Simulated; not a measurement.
# FeF6Rb2Na, PBE: a self-consistent calculation at fixed positions

Program: an electronic-structure code (development build), plane waves with its own PAW datasets. The cell is a known structure type with other elements put in, then strained and with its atoms displaced. It was generated, and needn't be a real material.

## Input

Lengths are in Å, energies in eV and positions fractional. Keys for the starting density, mixing and convergence are left out.

```yaml
crystal:
  lattice:
    - [-0.018754, 4.322813, 4.357306]
    - [4.338133, -0.027143, 4.365695]
    - [4.335299, 4.328368, -0.024309]
  atoms:
    - { symbol: Fe, position: [0.985687, 0.018236, 0.9947] }
    - { symbol: F, position: [0.766438, 0.19449, 0.231719] }
    - { symbol: F, position: [0.24248, 0.807532, 0.200106] }
    - { symbol: F, position: [0.232237, 0.758137, 0.77082] }
    - { symbol: F, position: [0.785436, 0.215007, 0.799886] }
    - { symbol: F, position: [0.217736, 0.224821, 0.775079] }
    - { symbol: F, position: [0.79787, 0.792942, 0.211219] }
    - { symbol: Rb, position: [0.275556, 0.230437, 0.263312] }
    - { symbol: Rb, position: [0.765663, 0.75017, 0.766856] }
    - { symbol: Na, position: [0.444444, 0.535208, 0.512243] }
kpoints:
  mp_grid: { grid: [4, 4, 4], shift: [0.5, 0.0, 0.5] }
magnetization:
  spin_polarized: false
scf:
  occupations: { method: fermi_dirac }
  lower_state_search: "off"
hamiltonian:
  pseudopotentials: { kind: paw }
  xc: pbe
basis:
  ecutwfc: 420
```

## Result

- Free energy: -17359.3704 eV per cell, -1735.9370 eV per atom (its zero depends on the PAW datasets)
- Energy extrapolated to zero smearing: -17359.2374 eV per cell
- Valence electrons: 85
- k-points at the start of the run: 32
- Spin: not polarised

Electrons near each atom are the smooth valence density's integral over a sphere (radii in Å: Fe 1.40, F 0.96, Rb 1.40, Na 1.40). The spheres may overlap, only waves up to 11 Å⁻¹ are summed, and the values aren't ionic charges.

| Atom | Electrons |
|---|---|
| Fe 1 | 17.14 |
| F 2 | 6.72 |
| F 3 | 6.69 |
| F 4 | 6.69 |
| F 5 | 6.76 |
| F 6 | 6.70 |
| F 7 | 6.72 |
| Rb 8 | 7.46 |
| Rb 9 | 7.45 |
| Na 10 | 8.35 |

Long-wave Fourier components of the smooth valence density, as its integral over the cell times exp(-iG·r), in electrons:

| h k l | d, Å | Re | Im |
|---|---|---|---|
| 0 1 0 | 5.041 | 16.0 | 0.25 |
| 0 0 1 | 5.037 | 14.4 | 1.15 |
| 1 0 0 | 5.028 | 12.4 | -1.83 |
| 1 1 1 | 4.999 | 13.6 | -0.35 |
| 1 1 0 | 4.373 | 22.2 | 2.59 |
| 0 1 1 | 4.346 | 21.7 | -5.63 |
| 1 0 1 | 4.339 | 22.6 | 7.15 |
| 0 1 -1 | 3.092 | 18.1 | 2.11 |
| 1 0 -1 | 3.088 | 16.2 | 2.98 |
| 1 -1 0 | 3.078 | 15.6 | 6.15 |
| 1 2 1 | 3.077 | 17.6 | -7.56 |
| 2 1 1 | 3.069 | 16.7 | 6.62 |
| 1 1 2 | 3.063 | 17.2 | -1.97 |
| 1 1 -1 | 2.641 | 3.00 | -1.62 |

This state isn't known to be the ground state.
